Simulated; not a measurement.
# LaO3Fe, PBE +U: a self-consistent calculation at fixed positions

Program: an electronic-structure code (development build), plane waves with its own PAW datasets. The cell is a known structure type with other elements put in, then strained and with its atoms displaced. It was generated, and needn't be a real material.

## Input

Lengths are in Å, energies in eV and positions fractional. Keys for the starting density, mixing and convergence are left out.

```yaml
crystal:
  lattice:
    - [3.94639, -0.034702, -0.045959]
    - [-0.034702, 4.01505, -0.066122]
    - [-0.045959, -0.066122, 4.008081]
  atoms:
    - { symbol: La, position: [0.006865, 0.014999, 0.985028] }
    - { symbol: O, position: [0.508572, 0.503502, 0.011532] }
    - { symbol: O, position: [0.994258, 0.504983, 0.494465] }
    - { symbol: O, position: [0.486063, 0.993421, 0.509943] }
    - { symbol: Fe, position: [0.507217, 0.504786, 0.492809] }
kpoints:
  mp_grid: { grid: [5, 5, 5], shift: [0.5, 0.5, 0.0] }
magnetization:
  spin_polarized: true
scf:
  occupations: { method: fermi_dirac }
hamiltonian:
  pseudopotentials: { kind: paw }
  xc: pbe
  hubbard:
    projectors: all-electron-ortho-atomic
    sites: [{ species: Fe, l: d, u_eff: 1.49 }]
    double_counting: amf
basis:
  ecutwfc: 420
```

## Result

- Free energy: -12437.0994 eV per cell, -2487.4199 eV per atom (its zero depends on the PAW datasets)
- Energy extrapolated to zero smearing: -12437.0795 eV per cell
- Valence electrons: 45
- k-points at the start of the run: 63
- Spin: collinear
- Total spin moment of the cell: about 2.8 μB

Electrons near each atom are the smooth valence density's integral over a sphere (radii in Å: La 1.40, O 0.95, Fe 1.40). The spheres may overlap, only waves up to 11 Å⁻¹ are summed, and the values aren't ionic charges. The spin moments are the program's own, from other spheres that don't overlap.

| Atom | Electrons | Spin moment, μB |
|---|---|---|
| La 1 | 8.03 | 0.00 |
| O 2 | 5.64 | 0.02 |
| O 3 | 5.65 | 0.07 |
| O 4 | 5.64 | 0.04 |
| Fe 5 | 16.22 | 2.34 |

Eigenvalues of the Hubbard occupation matrices (spin up; spin down):

- Fe 5 3d: 0.67 0.75 0.99 0.99 0.99; 0.17 0.18 0.26 0.27 0.95

Long-wave Fourier components of the smooth valence density, as the integral over the cell of the density times exp(-iG·r), in electrons:

| h k l | d, Å | Re | Im |
|---|---|---|---|
| 0 1 0 | 4.013 | -12.2 | 0.31 |
| 0 0 1 | 4.006 | -12.1 | -0.25 |
| 1 0 0 | 3.945 | -12.1 | 0.34 |
| 0 1 -1 | 2.883 | 10.3 | -2.51 |
| 1 0 -1 | 2.844 | 10.1 | -0.93 |
| 1 -1 0 | 2.839 | 10.3 | -0.62 |
| 0 1 1 | 2.789 | 10.0 | 0.68 |
| 1 1 0 | 2.788 | 9.91 | -2.20 |
| 1 0 1 | 2.778 | 9.98 | 0.52 |
| 1 1 -1 | 2.332 | 3.66 | 1.20 |
| 1 -1 1 | 2.324 | 3.60 | -0.02 |
| 1 -1 -1 | 2.309 | 3.56 | 1.14 |
| 1 1 1 | 2.247 | 3.31 | 0.04 |
| 0 2 0 | 2.006 | 18.8 | -0.84 |

This state isn't known to be the ground state.
